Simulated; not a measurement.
# Cs4Te2Br12, a composed functional: a self-consistent calculation at fixed positions

Program: an electronic-structure code (development build), plane waves with its own PAW datasets. The cell is disordered. It was generated, and needn't be a real material.

## Input

Lengths are in Å, energies in eV and positions fractional. Keys for the starting density, mixing and convergence are left out.

```yaml
crystal:
  lattice:
    - [8.656154, 1.384923, -0.688484]
    - [-0.194403, 8.906124, 0.422557]
    - [-0.261413, -1.049451, 8.534895]
  atoms:
    - { symbol: Cs, position: [0.140411, 0.339379, 0.956049] }
    - { symbol: Cs, position: [0.401171, 0.926707, 0.249429] }
    - { symbol: Cs, position: [0.924579, 0.850601, 0.340311] }
    - { symbol: Cs, position: [0.62287, 0.270025, 0.575089] }
    - { symbol: Te, position: [0.462689, 0.55347, 0.879821] }
    - { symbol: Te, position: [0.244728, 0.52998, 0.423016] }
    - { symbol: Br, position: [0.644052, 0.668119, 0.516167] }
    - { symbol: Br, position: [0.706207, 0.902107, 0.75036] }
    - { symbol: Br, position: [0.061797, 0.752614, 0.956921] }
    - { symbol: Br, position: [0.969026, 0.502335, 0.581197] }
    - { symbol: Br, position: [0.838366, 0.11748, 0.028775] }
    - { symbol: Br, position: [0.255542, 0.097676, 0.610519] }
    - { symbol: Br, position: [0.998018, 0.005816, 0.743989] }
    - { symbol: Br, position: [0.517196, 0.117053, 0.927236] }
    - { symbol: Br, position: [0.482133, 0.451102, 0.20365] }
    - { symbol: Br, position: [0.304472, 0.863107, 0.825624] }
    - { symbol: Br, position: [0.769508, 0.655171, 0.977681] }
    - { symbol: Br, position: [0.856944, 0.455801, 0.232034] }
kpoints:
  mp_grid: { grid: [2, 2, 2], shift: [0.5, 0.0, 0.5] }
magnetization:
  spin_polarized: false
scf:
  occupations: { method: gaussian, width: 0.1502 }
  lower_state_search: "off"
hamiltonian:
  pseudopotentials: { kind: paw }
  xc: { exchange: r2scan, correlation: pbesol }
basis:
  ecutwfc: 500
```

## Result

- Free energy: -70389.2673 eV per cell, -3910.5148 eV per atom (its zero depends on the PAW datasets)
- Energy extrapolated to zero smearing: -70389.1488 eV per cell
- Valence electrons: 152
- k-points at the start of the run: 4
- Spin: not polarised

Electrons near each atom are the smooth valence density's integral over a sphere (radii in Å: Cs 1.40, Te 1.40, Br 1.40). The spheres may overlap, only waves up to 11 Å⁻¹ are summed, and the values aren't ionic charges.

| Atom | Electrons |
|---|---|
| Cs 1 | 6.69 |
| Cs 2 | 6.68 |
| Cs 3 | 6.69 |
| Cs 4 | 6.69 |
| Te 5 | 13.81 |
| Te 6 | 13.85 |
| Br 7 | 6.00 |
| Br 8 | 5.92 |
| Br 9 | 6.02 |
| Br 10 | 6.00 |
| Br 11 | 6.02 |
| Br 12 | 6.03 |
| Br 13 | 5.99 |
| Br 14 | 6.04 |
| Br 15 | 6.01 |
| Br 16 | 5.94 |
| Br 17 | 5.92 |
| Br 18 | 5.97 |

Long-wave Fourier components of the smooth valence density, as the integral over the cell of the density times exp(-iG·r), in electrons:

| h k l | d, Å | Re | Im |
|---|---|---|---|
| 0 1 0 | 8.825 | -17.2 | 12.7 |
| 1 0 0 | 8.655 | -7.82 | -5.54 |
| 0 0 1 | 8.519 | 6.82 | 12.6 |
| 1 1 0 | 6.602 | 7.02 | 9.59 |
| 1 0 -1 | 6.466 | -4.89 | 9.99 |
| 0 1 -1 | 6.316 | 5.98 | -11.8 |
| 0 1 1 | 5.958 | 6.58 | 12.0 |
| 1 -1 0 | 5.828 | 8.80 | 5.21 |
| 1 0 1 | 5.741 | -4.90 | 0.11 |
| 1 1 -1 | 5.594 | 3.32 | -9.21 |
| 1 1 1 | 4.910 | 11.9 | -1.26 |
| 1 -1 -1 | 4.905 | 6.72 | -7.97 |
| 1 -1 1 | 4.721 | 3.71 | 9.72 |
| 0 2 0 | 4.412 | 26.4 | -5.34 |

This state isn't known to be the ground state.
